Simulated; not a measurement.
# Sb4Ag4Mg4, a composed functional: a self-consistent calculation at fixed positions

Program: an electronic-structure code (development build), plane waves with its own PAW datasets. The cell is strained, with displaced atoms. It was generated, and needn't be a real material.

## Input

Lengths are in Å, energies in eV and positions fractional. Keys for the starting density, mixing and convergence are left out.

```yaml
crystal:
  lattice:
    - [8.750649, -0.020184, -0.027188]
    - [-0.010092, 4.365349, 0.01249]
    - [-0.02119, 0.019469, 6.783418]
  atoms:
    - { symbol: Sb, position: [0.121884, 0.293244, 0.724647] }
    - { symbol: Sb, position: [0.626391, 0.258608, 0.74871] }
    - { symbol: Sb, position: [0.380295, 0.708028, 0.265786] }
    - { symbol: Sb, position: [0.897064, 0.733124, 0.2722] }
    - { symbol: Ag, position: [0.408663, 0.236219, 0.043503] }
    - { symbol: Ag, position: [0.844355, 0.254202, 0.003187] }
    - { symbol: Ag, position: [0.132279, 0.718721, 0.032863] }
    - { symbol: Ag, position: [0.626758, 0.813405, 0.008648] }
    - { symbol: Mg, position: [0.104152, 0.213201, 0.361064] }
    - { symbol: Mg, position: [0.596473, 0.23192, 0.295258] }
    - { symbol: Mg, position: [0.373043, 0.800614, 0.69012] }
    - { symbol: Mg, position: [0.878446, 0.776846, 0.658422] }
kpoints:
  mp_grid: { grid: [2, 4, 3], shift: [0.5, 0.5, 0.0] }
magnetization:
  spin_polarized: false
scf:
  occupations: { method: fermi_dirac, width: 0.0139 }
  lower_state_search: "off"
hamiltonian:
  pseudopotentials: { kind: paw }
  xc: { exchange: r2scan, correlation: pbesol }
basis:
  ecutwfc: 500
```

## Result

- Free energy: -64198.1195 eV per cell, -5349.8433 eV per atom (its zero depends on the PAW datasets)
- Energy extrapolated to zero smearing: -64198.1195 eV per cell
- Valence electrons: 176
- k-points at the start of the run: 12
- Spin: not polarised

Electrons near each atom are the smooth valence density's integral over a sphere (radii in Å: Sb 1.40, Ag 1.40, Mg 1.40). The spheres may overlap, only waves up to 11 Å⁻¹ are summed, and the values aren't ionic charges.

| Atom | Electrons |
|---|---|
| Sb 1 | 13.31 |
| Sb 2 | 13.35 |
| Sb 3 | 13.39 |
| Sb 4 | 13.36 |
| Ag 5 | 18.34 |
| Ag 6 | 18.22 |
| Ag 7 | 18.18 |
| Ag 8 | 18.31 |
| Mg 9 | 8.94 |
| Mg 10 | 9.00 |
| Mg 11 | 8.72 |
| Mg 12 | 8.80 |

Long-wave Fourier components of the smooth valence density, as the integral over the cell of the density times exp(-iG·r), in electrons:

| h k l | d, Å | Re | Im |
|---|---|---|---|
| 1 0 0 | 8.751 | -4.30 | 3.29 |
| 0 0 1 | 6.783 | 46.4 | -9.12 |
| 1 0 -1 | 5.377 | -6.30 | 4.59 |
| 1 0 1 | 5.345 | -14.1 | 9.49 |
| 2 0 0 | 4.375 | 8.13 | -2.16 |
| 0 1 0 | 4.365 | 2.73 | -1.76 |
| 1 -1 0 | 3.913 | -14.0 | 0.54 |
| 1 1 0 | 3.899 | -1.73 | 12.7 |
| 2 0 -1 | 3.687 | -19.1 | 5.21 |
| 0 1 1 | 3.680 | 15.6 | -0.23 |
| 2 0 1 | 3.666 | 11.0 | -11.9 |
| 0 1 -1 | 3.661 | -12.3 | -3.29 |
| 1 -1 -1 | 3.401 | -9.70 | 2.80 |
| 0 0 2 | 3.392 | -2.61 | -13.9 |

This state isn't known to be the ground state.
